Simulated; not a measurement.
# Y6P6Os4Ga8, LDA: a self-consistent calculation at fixed positions

Program: an electronic-structure code (development build), plane waves with its own PAW datasets. The cell is a stack of two films. It was generated, and needn't be a real material.

## Input

Lengths are in Å, energies in eV and positions fractional. Keys for the starting density, mixing and convergence are left out.

```yaml
crystal:
  lattice:
    - [4.357064, -0.005826, 0.010531]
    - [-2.183756, 3.941713, -0.024471]
    - [0.06421, -0.130577, 26.498582]
  atoms:
    - { symbol: "Y", position: [0.873727, 0.847267, 0.0255] }
    - { symbol: "Y", position: [0.540131, 0.197185, 0.122415] }
    - { symbol: "Y", position: [0.225319, 0.529241, 0.223681] }
    - { symbol: "Y", position: [0.914032, 0.87759, 0.323949] }
    - { symbol: "Y", position: [0.567968, 0.190273, 0.420651] }
    - { symbol: "Y", position: [0.218951, 0.513837, 0.522253] }
    - { symbol: P, position: [0.207429, 0.523088, 0.075548] }
    - { symbol: P, position: [0.881505, 0.849794, 0.174748] }
    - { symbol: P, position: [0.571289, 0.189976, 0.273213] }
    - { symbol: P, position: [0.236466, 0.543751, 0.369159] }
    - { symbol: P, position: [0.874874, 0.854361, 0.47325] }
    - { symbol: P, position: [0.538573, 0.201961, 0.570782] }
    - { symbol: Os, position: [0.677647, 0.575002, 0.779537] }
    - { symbol: Os, position: [0.178719, 0.559556, 0.962584] }
    - { symbol: Os, position: [0.683589, 0.086404, 0.683972] }
    - { symbol: Os, position: [0.189908, 0.083147, 0.867836] }
    - { symbol: Ga, position: [0.181774, 0.580786, 0.71469] }
    - { symbol: Ga, position: [0.69034, 0.597102, 0.898394] }
    - { symbol: Ga, position: [0.693943, 0.598352, 0.652236] }
    - { symbol: Ga, position: [0.183268, 0.566387, 0.837897] }
    - { symbol: Ga, position: [0.183322, 0.082537, 0.745827] }
    - { symbol: Ga, position: [0.686008, 0.093369, 0.934129] }
    - { symbol: Ga, position: [0.200199, 0.081421, 0.618577] }
    - { symbol: Ga, position: [0.688187, 0.072382, 0.803615] }
kpoints:
  mp_grid: { grid: [5, 5, 1], shift: [0.5, 0.5, 0.5] }
magnetization:
  spin_polarized: false
scf:
  occupations: { method: fermi_dirac, width: 0.0406 }
  lower_state_search: "off"
hamiltonian:
  pseudopotentials: { kind: paw }
  xc: lda
basis:
  ecutwfc: 420
```

## Result

- Free energy: -100967.7521 eV per cell, -4206.9897 eV per atom (its zero depends on the PAW datasets)
- Energy extrapolated to zero smearing: -100967.7254 eV per cell
- Valence electrons: 264
- k-points at the start of the run: 13
- Spin: not polarised

Electrons near each atom are the smooth valence density's integral over a sphere (radii in Å: Y 1.40, P 1.39, Os 1.40, Ga 1.40). The spheres may overlap, only waves up to 11 Å⁻¹ are summed, and the values aren't ionic charges.

| Atom | Electrons |
|---|---|
| Y 1 | 8.93 |
| Y 2 | 8.89 |
| Y 3 | 8.89 |
| Y 4 | 8.92 |
| Y 5 | 8.87 |
| Y 6 | 8.90 |
| P 7 | 4.52 |
| P 8 | 4.50 |
| P 9 | 4.51 |
| P 10 | 4.54 |
| P 11 | 4.50 |
| P 12 | 5.20 |
| Os 13 | 15.17 |
| Os 14 | 14.89 |
| Os 15 | 15.09 |
| Os 16 | 15.08 |
| Ga 17 | 12.71 |
| Ga 18 | 12.68 |
| Ga 19 | 12.56 |
| Ga 20 | 12.77 |
| Ga 21 | 12.72 |
| Ga 22 | 12.65 |
| Ga 23 | 12.89 |
| Ga 24 | 12.82 |

Long-wave Fourier components of the smooth valence density, as its integral over the cell times exp(-iG·r), in electrons:

| h k l | d, Å | Re | Im |
|---|---|---|---|
| 0 0 1 | 26.497 | 24.2 | 79.2 |
| 0 0 2 | 13.249 | -30.8 | 20.1 |
| 0 0 3 | 8.832 | 4.96 | 2.50 |
| 0 0 4 | 6.624 | -7.36 | 16.9 |
| 0 0 5 | 5.300 | -8.10 | -0.79 |
| 0 0 6 | 4.416 | 3.14 | 7.30 |
| 0 1 0 | 3.939 | -0.76 | -1.70 |
| 0 1 -1 | 3.901 | -8.35 | 7.39 |
| 0 1 1 | 3.890 | -3.78 | 9.46 |
| 1 -1 0 | 3.817 | 1.54 | 1.10 |
| 1 0 0 | 3.808 | 0.18 | -0.13 |
| 0 1 -2 | 3.785 | 1.93 | 3.92 |
| 0 0 7 | 3.785 | -11.8 | 7.71 |
| 1 -1 1 | 3.783 | -4.72 | 14.5 |

This state isn't known to be the ground state.
